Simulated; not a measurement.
# Os2C2Mn, PBE: a self-consistent calculation at fixed positions

Program: an electronic-structure code (development build), plane waves with its own PAW datasets. The cell is a known structure type with other elements put in, then strained and with its atoms displaced. It was generated, and needn't be a real material.

## Input

Lengths are in Å, energies in eV and positions fractional. Keys for the starting density, mixing and convergence are left out.

```yaml
crystal:
  lattice:
    - [3.302816, -0.110553, 0.036225]
    - [-1.74715, 2.837433, -0.067123]
    - [0.062398, -0.097483, 5.9673]
  atoms:
    - { symbol: Os, position: [0.353365, 0.689765, 0.377156] }
    - { symbol: Os, position: [0.704551, 0.362577, 0.606136] }
    - { symbol: C, position: [0.36119, 0.699648, 0.725084] }
    - { symbol: C, position: [0.687354, 0.375467, 0.286517] }
    - { symbol: Mn, position: [0.049324, 0.052169, 0.005088] }
kpoints:
  mp_grid: { grid: [6, 6, 3], shift: [0.0, 0.5, 0.0] }
magnetization:
  spin_polarized: false
scf:
  occupations: { method: fermi_dirac }
  lower_state_search: "off"
hamiltonian:
  pseudopotentials: { kind: paw }
  xc: pbe
basis:
  ecutwfc: 420
```

## Result

- Free energy: -27161.1286 eV per cell, -5432.2257 eV per atom (its zero depends on the PAW datasets)
- Energy extrapolated to zero smearing: -27161.0368 eV per cell
- Valence electrons: 55
- k-points at the start of the run: 54
- Spin: not polarised

Electrons near each atom are the smooth valence density's integral over a sphere (radii in Å: Os 1.40, C 1.06, Mn 1.40). The spheres may overlap, only waves up to 11 Å⁻¹ are summed, and the values aren't ionic charges.

| Atom | Electrons |
|---|---|
| Os 1 | 16.45 |
| Os 2 | 16.44 |
| C 3 | 4.18 |
| C 4 | 4.47 |
| Mn 5 | 14.20 |

Long-wave Fourier components of the smooth valence density, as its integral over the cell times exp(-iG·r), in electrons:

| h k l | d, Å | Re | Im |
|---|---|---|---|
| 0 0 1 | 5.964 | -8.35 | -1.47 |
| 0 0 2 | 2.982 | 8.50 | -0.11 |
| 1 -1 0 | 2.922 | -1.33 | 0.18 |
| 0 1 0 | 2.776 | -1.43 | -1.25 |
| 1 0 0 | 2.754 | -0.20 | -1.31 |
| 1 -1 1 | 2.661 | 21.7 | 0.25 |
| 1 -1 -1 | 2.589 | 10.8 | 1.09 |
| 0 1 -1 | 2.549 | 9.87 | -2.87 |
| 1 0 1 | 2.501 | 8.45 | -3.27 |
| 1 0 -1 | 2.501 | 19.3 | -5.40 |
| 0 1 1 | 2.486 | 19.7 | -3.99 |
| 1 -1 2 | 2.124 | -0.30 | -1.25 |
| 0 1 -2 | 2.066 | 16.0 | -4.30 |
| 1 -1 -2 | 2.052 | 15.9 | -0.32 |

This state isn't known to be the ground state.
